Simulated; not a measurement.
# K4H4O4, r2SCAN: a self-consistent calculation at fixed positions

Program: an electronic-structure code (development build), plane waves with its own PAW datasets. The cell is a slab in vacuum. It was generated, and needn't be a real material.

## Input

Lengths are in Å, energies in eV and positions fractional. Keys for the starting density, mixing and convergence are left out.

```yaml
crystal:
  lattice:
    - [8.7697, 0.0, 0.0]
    - [1.701916, -5.718691, 0.0]
    - [0.0, 0.0, 15.081835]
  atoms:
    - { symbol: K, position: [0.068111, 0.717697, 0.134442] }
    - { symbol: K, position: [0.661129, 0.698897, 0.10609] }
    - { symbol: K, position: [0.264086, 0.156188, 0.220325] }
    - { symbol: K, position: [0.45322, 0.261053, 0.013915] }
    - { symbol: H, position: [0.902237, 0.253844, 0.148173] }
    - { symbol: H, position: [0.769507, 0.177085, 0.037382] }
    - { symbol: H, position: [0.43165, 0.618298, 0.208457] }
    - { symbol: H, position: [0.342323, 0.775821, 0.083862] }
    - { symbol: O, position: [0.94919, 0.382653, 0.17143] }
    - { symbol: O, position: [0.780963, 0.031713, 0.071799] }
    - { symbol: O, position: [0.384584, 0.492325, 0.182504] }
    - { symbol: O, position: [0.33389, 0.932222, 0.047258] }
kpoints:
  mp_grid: { grid: [2, 3, 1], shift: [0.0, 0.5, 0.0] }
magnetization:
  spin_polarized: false
scf:
  occupations: { method: gaussian, width: 0.0287 }
  lower_state_search: "off"
hamiltonian:
  pseudopotentials: { kind: paw }
  xc: r2scan
basis:
  ecutwfc: 500
```

## Result

- Free energy: -8511.4645 eV per cell, -709.2887 eV per atom (its zero depends on the PAW datasets)
- Energy extrapolated to zero smearing: -8511.4645 eV per cell
- Valence electrons: 64
- k-points at the start of the run: 4
- Spin: not polarised

Electrons near each atom are the smooth valence density's integral over a sphere (radii in Å: K 1.40, H 0.66, O 0.95). The spheres may overlap, only waves up to 11 Å⁻¹ are summed, and the values aren't ionic charges.

| Atom | Electrons |
|---|---|
| K 1 | 7.83 |
| K 2 | 7.83 |
| K 3 | 7.83 |
| K 4 | 7.83 |
| H 5 | 0.91 |
| H 6 | 1.02 |
| H 7 | 0.92 |
| H 8 | 0.86 |
| O 9 | 5.73 |
| O 10 | 5.76 |
| O 11 | 5.72 |
| O 12 | 5.68 |

Long-wave Fourier components of the smooth valence density, as its integral over the cell times exp(-iG·r), in electrons:

| h k l | d, Å | Re | Im |
|---|---|---|---|
| 0 0 1 | 15.082 | 42.1 | -38.9 |
| 1 0 0 | 8.405 | -6.25 | -7.88 |
| 0 0 2 | 7.541 | 3.00 | -40.0 |
| 1 0 1 | 7.342 | -14.2 | -2.35 |
| 1 0 -1 | 7.342 | -0.03 | 0.90 |
| 0 1 0 | 5.719 | 0.63 | -2.50 |
| 1 0 2 | 5.613 | -9.26 | 5.94 |
| 1 0 -2 | 5.613 | -9.86 | 9.64 |
| 1 1 0 | 5.516 | -5.44 | 2.37 |
| 0 1 1 | 5.347 | 3.17 | 5.10 |
| 0 1 -1 | 5.347 | 4.54 | -3.47 |
| 1 1 1 | 5.181 | -3.75 | 8.58 |
| 1 1 -1 | 5.181 | 0.10 | 0.09 |
| 0 0 3 | 5.027 | -12.7 | -15.1 |

This state isn't known to be the ground state.
